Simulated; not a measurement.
# Tl2S6Cs2, PBE: a self-consistent calculation at fixed positions

Program: an electronic-structure code (development build), plane waves with its own PAW datasets. The cell is a known structure type with other elements put in, at an estimated volume. It was generated, and needn't be a real material.

## Input

Lengths are in Å, energies in eV and positions fractional. Keys for the starting density, mixing and convergence are left out.

```yaml
crystal:
  lattice:
    - [6.398973, 0.0, 0.0]
    - [3.199487, -6.80514, 0.0]
    - [2.849729, 0.0, -6.993516]
  atoms:
    - { symbol: Tl, position: [0.578, 0.844, 0.75] }
    - { symbol: Tl, position: [0.422, 0.156, 0.25] }
    - { symbol: S, position: [0.195, 0.61, 0.75] }
    - { symbol: S, position: [0.805, 0.39, 0.25] }
    - { symbol: S, position: [0.8047, 0.8226, 0.9443] }
    - { symbol: S, position: [0.3727, 0.8226, 0.5557] }
    - { symbol: S, position: [0.1953, 0.1774, 0.0557] }
    - { symbol: S, position: [0.6273, 0.1774, 0.4443] }
    - { symbol: Cs, position: [0.1476, 0.7048, 0.25] }
    - { symbol: Cs, position: [0.8524, 0.2952, 0.75] }
kpoints:
  mp_grid: { grid: [4, 3, 3], shift: [0.5, 0.0, 0.5] }
magnetization:
  spin_polarized: false
scf:
  occupations: { method: fermi_dirac, width: 0.0105 }
  lower_state_search: "off"
hamiltonian:
  pseudopotentials: { kind: paw }
  xc: pbe
basis:
  ecutwfc: 420
```

## Result

- Free energy: -39642.0823 eV per cell, -3964.2082 eV per atom (its zero depends on the PAW datasets)
- Energy extrapolated to zero smearing: -39642.0804 eV per cell
- Valence electrons: 80
- k-points at the start of the run: 18
- Spin: not polarised

Electrons near each atom are the smooth valence density's integral over a sphere (radii in Å: Tl 1.40, S 1.32, Cs 1.40). The spheres may overlap, only waves up to 11 Å⁻¹ are summed, and the values aren't ionic charges.

| Atom | Electrons |
|---|---|
| Tl 1 | 11.41 |
| Tl 2 | 11.41 |
| S 3 | 5.16 |
| S 4 | 5.16 |
| S 5 | 5.26 |
| S 6 | 5.26 |
| S 7 | 5.26 |
| S 8 | 5.26 |
| Cs 9 | 6.69 |
| Cs 10 | 6.69 |

Long-wave Fourier components of the smooth valence density, as its integral over the cell times exp(-iG·r), in electrons:

| h k l | d, Å | Re | Im |
|---|---|---|---|
| 0 1 0 | 6.805 | 9.75 | 0.00 |
| 1 1 0 | 5.433 | -11.2 | 0.00 |
| 1 0 0 | 5.433 | -11.2 | 0.00 |
| 1 1 1 | 5.262 | 2.12 | 0.00 |
| 1 0 1 | 5.262 | -2.11 | 0.00 |
| 0 1 1 | 4.877 | -16.5 | 0.00 |
| 0 1 -1 | 4.877 | 16.5 | 0.00 |
| 1 0 -1 | 3.713 | 15.3 | 0.00 |
| 1 1 -1 | 3.713 | -15.3 | 0.00 |
| 1 2 0 | 3.602 | -14.6 | 0.00 |
| 1 -1 0 | 3.602 | -14.6 | 0.00 |
| 1 0 2 | 3.553 | -1.87 | 0.00 |
| 1 1 2 | 3.553 | -1.87 | 0.00 |
| 1 2 1 | 3.551 | 11.1 | 0.00 |

This state isn't known to be the ground state.
